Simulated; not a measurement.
# OHF, HSE06: a self-consistent calculation at fixed positions

Program: an electronic-structure code (development build), plane waves with its own PAW datasets. The system is an isolated atom, molecule or cluster in a periodic box.

## Input

Lengths are in Å, energies in eV and positions fractional. Keys for the starting density, mixing and convergence are left out.

```yaml
crystal:
  lattice:
    - [9.921944, 0.0, 0.0]
    - [0.0, 8.483884, 0.0]
    - [0.0, 0.0, 8.663508]
  atoms:
    - { symbol: O, position: [0.490198106, 0.484318968, 0.452845114], spin: 0.5 }
    - { symbol: H, position: [0.411876207, 0.515739145, 0.517019591] }
    - { symbol: F, position: [0.588123793, 0.484260855, 0.547154886], spin: 0.5 }
kpoints:
  mp_grid: { grid: [1, 1, 1], shift: [0, 0, 0] }
magnetization:
  spin_polarized: true
scf:
  occupations: { method: fermi_dirac }
hamiltonian:
  pseudopotentials: { kind: paw }
  xc: hse06
basis:
  ecutwfc: 420
total_charge: 1
```

## Result

- Free energy: -1376.7903 eV per cell, -458.9301 eV per atom (its zero depends on the PAW datasets)
- Valence electrons: 13
- k-points at the start of the run: 1
- Spin: collinear
- Total spin moment of the cell: about 1.0 μB

Electrons near each atom are the smooth valence density's integral over a sphere (radii in Å: O 0.95, H 0.66, F 0.96). The spheres may overlap, only waves up to 11 Å⁻¹ are summed, and the values aren't ionic charges. The spin moments are the program's own, from other spheres that don't overlap.

| Atom | Electrons | Spin moment, μB |
|---|---|---|
| O 1 | 5.84 | 0.28 |
| H 2 | 0.94 | -0.01 |
| F 3 | 6.80 | 0.23 |

Long-wave Fourier components of the smooth valence density, as its integral over the cell times exp(-iG·r), in electrons:

| h k l | d, Å | Re | Im |
|---|---|---|---|
| 1 0 0 | 9.922 | -11.6 | 2.83 |
| 0 0 1 | 8.664 | -12.0 | 0.33 |
| 0 1 0 | 8.484 | -12.5 | -1.14 |
| 1 0 1 | 6.526 | 9.66 | -2.67 |
| 1 0 -1 | 6.526 | 11.7 | -2.55 |
| 1 1 0 | 6.448 | 11.4 | -1.71 |
| 1 -1 0 | 6.448 | 10.8 | -3.74 |
| 0 1 1 | 6.061 | 11.5 | 0.72 |
| 0 1 -1 | 6.061 | 11.5 | 1.37 |
| 1 1 1 | 5.173 | -9.55 | 1.75 |
| 1 1 -1 | 5.173 | -11.6 | 1.41 |
| 1 -1 1 | 5.173 | -8.98 | 3.41 |
| 1 -1 -1 | 5.173 | -11.0 | 3.48 |
| 2 0 0 | 4.961 | 8.04 | -4.38 |

This state isn't known to be the ground state.
